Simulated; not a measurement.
# AsBe3, r2SCAN: a self-consistent calculation at fixed positions

Program: an electronic-structure code (development build), plane waves with its own PAW datasets. The cell is a known structure type with other elements put in, at an estimated volume. It was generated, and needn't be a real material.

## Input

Lengths are in Å, energies in eV and positions fractional. Keys for the starting density, mixing and convergence are left out.

```yaml
crystal:
  lattice:
    - [3.888488, 0.0, 0.0]
    - [0.0, 2.406775, 0.0]
    - [0.0, 0.0, 4.213269]
  atoms:
    - { symbol: As, position: [0.0, 0.0, 0.0] }
    - { symbol: Be, position: [0.5, 0.5, 0.17] }
    - { symbol: Be, position: [0.0, 0.5, 0.5] }
    - { symbol: Be, position: [0.5, 0.0, 0.65] }
kpoints:
  mp_grid: { grid: [5, 7, 4], shift: [0.0, 0.5, 0.5] }
magnetization:
  spin_polarized: false
scf:
  occupations: { method: fermi_dirac, width: 0.0183 }
  lower_state_search: "off"
hamiltonian:
  pseudopotentials: { kind: paw }
  xc: r2scan
basis:
  ecutwfc: 500
```

## Result

- Free energy: -5141.5305 eV per cell, -1285.3826 eV per atom (its zero depends on the PAW datasets)
- Energy extrapolated to zero smearing: -5141.5282 eV per cell
- Valence electrons: 21
- k-points at the start of the run: 24
- Spin: not polarised

Electrons near each atom are the smooth valence density's integral over a sphere (radii in Å: As 1.40, Be 1.31). The spheres may overlap, only waves up to 11 Å⁻¹ are summed, and the values aren't ionic charges.

| Atom | Electrons |
|---|---|
| As 1 | 14.71 |
| Be 2 | 2.21 |
| Be 3 | 2.21 |
| Be 4 | 2.10 |

Long-wave Fourier components of the smooth valence density, as its integral over the cell times exp(-iG·r), in electrons:

| h k l | d, Å | Re | Im |
|---|---|---|---|
| 0 0 1 | 4.213 | 10.7 | -0.07 |
| 1 0 0 | 3.889 | 10.6 | 0.00 |
| 1 0 1 | 2.857 | 9.31 | 0.02 |
| 1 0 -1 | 2.857 | 9.31 | -0.02 |
| 0 1 0 | 2.407 | 8.27 | 0.00 |
| 0 0 2 | 2.107 | 7.62 | -0.12 |
| 0 1 1 | 2.090 | 7.52 | 0.11 |
| 0 1 -1 | 2.090 | 7.52 | -0.11 |
| 1 1 0 | 2.046 | 7.29 | 0.00 |
| 1 -1 0 | 2.046 | 7.29 | 0.00 |
| 2 0 0 | 1.944 | 6.94 | 0.00 |
| 1 0 2 | 1.852 | 6.50 | -0.08 |
| 1 0 -2 | 1.852 | 6.50 | 0.08 |
| 1 1 1 | 1.841 | 6.44 | 0.07 |

This state isn't known to be the ground state.
